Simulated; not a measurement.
# CaF6Pd, PBE0: a self-consistent calculation at fixed positions

Program: an electronic-structure code (development build), plane waves with its own PAW datasets. The cell is strained, with displaced atoms. It was generated, and needn't be a real material.

## Input

Lengths are in Å, energies in eV and positions fractional. Keys for the starting density, mixing and convergence are left out.

```yaml
crystal:
  lattice:
    - [2.578195, 4.29828, 0.051272]
    - [-2.50473, 4.255865, 0.047854]
    - [-2.526015, 1.458108, 4.728163]
  atoms:
    - { symbol: Ca, position: [0.490069, 0.01624, 0.48671] }
    - { symbol: F, position: [0.247966, 0.845565, 0.791923] }
    - { symbol: F, position: [0.927254, 0.415488, 0.822081] }
    - { symbol: F, position: [0.641343, 0.114508, 0.769064] }
    - { symbol: F, position: [0.742865, 0.169508, 0.224425] }
    - { symbol: F, position: [0.111418, 0.543471, 0.209695] }
    - { symbol: F, position: [0.356796, 0.880897, 0.217597] }
    - { symbol: Pd, position: [0.008985, 0.988218, 0.014595] }
kpoints:
  mp_grid: { grid: [3, 3, 2], shift: [0, 0, 0] }
magnetization:
  spin_polarized: false
scf:
  occupations: { method: fermi_dirac }
hamiltonian:
  pseudopotentials: { kind: paw }
  xc: pbe0
basis:
  ecutwfc: 420
```

## Result

The hybrid ran on the mesh above. Its free energy and density were then corrected to a 4×5×4 mesh, by adding the change that a PBE run showed between the two meshes.

- Free energy: -13641.7117 eV per cell, -1705.2140 eV per atom (its zero depends on the PAW datasets)
- Valence electrons: 70
- k-points at the start of the run: 10
- Spin: not polarised

Electrons near each atom are the smooth valence density's integral over a sphere (radii in Å: Ca 1.40, F 0.96, Pd 1.40). The spheres may overlap, only waves up to 11 Å⁻¹ are summed, and the values aren't ionic charges.

| Atom | Electrons |
|---|---|
| Ca 1 | 8.91 |
| F 2 | 6.78 |
| F 3 | 6.94 |
| F 4 | 6.78 |
| F 5 | 6.78 |
| F 6 | 6.94 |
| F 7 | 6.85 |
| Pd 8 | 19.51 |

Long-wave Fourier components of the smooth valence density, as its integral over the cell times exp(-iG·r), in electrons:

| h k l | d, Å | Re | Im |
|---|---|---|---|
| 0 0 1 | 4.712 | 16.1 | -2.40 |
| 1 0 0 | 4.218 | 9.02 | -2.50 |
| 0 1 1 | 4.159 | 8.00 | 1.38 |
| 1 1 0 | 4.067 | 10.8 | 0.34 |
| 1 0 -1 | 3.715 | 25.3 | -1.10 |
| 1 1 1 | 3.696 | 23.1 | -2.65 |
| 0 1 0 | 3.679 | 23.5 | -1.36 |
| 1 0 1 | 2.773 | 14.5 | -0.96 |
| 0 1 2 | 2.754 | 12.0 | -0.71 |
| 1 1 -1 | 2.694 | 11.9 | -0.92 |
| 1 -1 -1 | 2.541 | 3.04 | -0.12 |
| 2 1 0 | 2.504 | 0.97 | -0.49 |
| 1 2 1 | 2.468 | -1.91 | -0.77 |
| 1 1 2 | 2.384 | 4.86 | -3.61 |

This state isn't known to be the ground state.
